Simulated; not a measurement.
# Mg6As4AlPd3Ce, PBE: a self-consistent calculation at fixed positions

Program: an electronic-structure code (development build), plane waves with its own PAW datasets. The cell is a stack of two films. It was generated, and needn't be a real material.

## Input

Lengths are in Å, energies in eV and positions fractional. Keys for the starting density, mixing and convergence are left out.

```yaml
crystal:
  lattice:
    - [4.289099, -0.001051, -0.0028]
    - [-0.001573, 6.433282, -0.002405]
    - [-0.007096, -0.004074, 10.869619]
  atoms:
    - { symbol: Mg, position: [0.104567, 0.95176, 0.071252] }
    - { symbol: Mg, position: [0.654808, 0.010405, 0.43296] }
    - { symbol: As, position: [0.089719, 0.198478, 0.284648] }
    - { symbol: As, position: [0.668061, 0.158362, 0.621896] }
    - { symbol: As, position: [0.564684, 0.71474, 0.185455] }
    - { symbol: As, position: [0.138267, 0.731724, 0.526307] }
    - { symbol: Mg, position: [0.020303, 0.576123, 0.27935] }
    - { symbol: Mg, position: [0.609315, 0.602055, 0.629279] }
    - { symbol: Mg, position: [0.57203, 0.320902, 0.189366] }
    - { symbol: Mg, position: [0.116106, 0.33197, 0.548805] }
    - { symbol: Al, position: [0.913246, 0.152657, 0.932681] }
    - { symbol: Pd, position: [0.395675, 0.117084, 0.929865] }
    - { symbol: Pd, position: [0.92916, 0.3693, 0.792628] }
    - { symbol: Pd, position: [0.870193, 0.898911, 0.790958] }
    - { symbol: Ce, position: [0.393607, 0.682395, 0.917664] }
kpoints:
  mp_grid: { grid: [4, 3, 2], shift: [0.0, 0.5, 0.5] }
magnetization:
  spin_polarized: false
scf:
  occupations: { method: fermi_dirac }
  lower_state_search: "off"
hamiltonian:
  pseudopotentials: { kind: paw }
  xc: pbe
basis:
  ecutwfc: 420
```

## Result

- Free energy: -58999.3535 eV per cell, -3933.2902 eV per atom (its zero depends on the PAW datasets)
- Energy extrapolated to zero smearing: -58999.1832 eV per cell
- Valence electrons: 189
- k-points at the start of the run: 12
- Spin: not polarised

Electrons near each atom are the smooth valence density's integral over a sphere (radii in Å: Mg 1.40, As 1.40, Al 1.40, Pd 1.40, Ce 1.40). The spheres may overlap, only waves up to 11 Å⁻¹ are summed, and the values aren't ionic charges.

| Atom | Electrons |
|---|---|
| Mg 1 | 9.54 |
| Mg 2 | 9.04 |
| As 3 | 14.29 |
| As 4 | 14.35 |
| As 5 | 14.26 |
| As 6 | 14.15 |
| Mg 7 | 9.21 |
| Mg 8 | 9.14 |
| Mg 9 | 9.16 |
| Mg 10 | 9.22 |
| Al 11 | 3.89 |
| Pd 12 | 17.77 |
| Pd 13 | 17.52 |
| Pd 14 | 17.41 |
| Ce 15 | 9.41 |

Long-wave Fourier components of the smooth valence density, as its integral over the cell times exp(-iG·r), in electrons:

| h k l | d, Å | Re | Im |
|---|---|---|---|
| 0 0 1 | 10.870 | 0.50 | 15.9 |
| 0 1 0 | 6.433 | 12.7 | -8.18 |
| 0 1 -1 | 5.538 | 7.22 | -5.46 |
| 0 1 1 | 5.535 | 16.1 | 7.40 |
| 0 0 2 | 5.435 | -15.9 | -1.68 |
| 1 0 0 | 4.289 | 10.5 | 7.71 |
| 0 1 -2 | 4.153 | 10.3 | -4.60 |
| 0 1 2 | 4.150 | 25.6 | 21.1 |
| 1 0 -1 | 3.991 | 3.52 | -16.4 |
| 1 0 1 | 3.988 | -30.4 | -1.79 |
| 0 0 3 | 3.623 | -23.7 | 34.2 |
| 1 -1 0 | 3.570 | -6.47 | 8.14 |
| 1 1 0 | 3.568 | -3.77 | -2.47 |
| 1 -1 -1 | 3.392 | 17.6 | -5.28 |

This state isn't known to be the ground state.
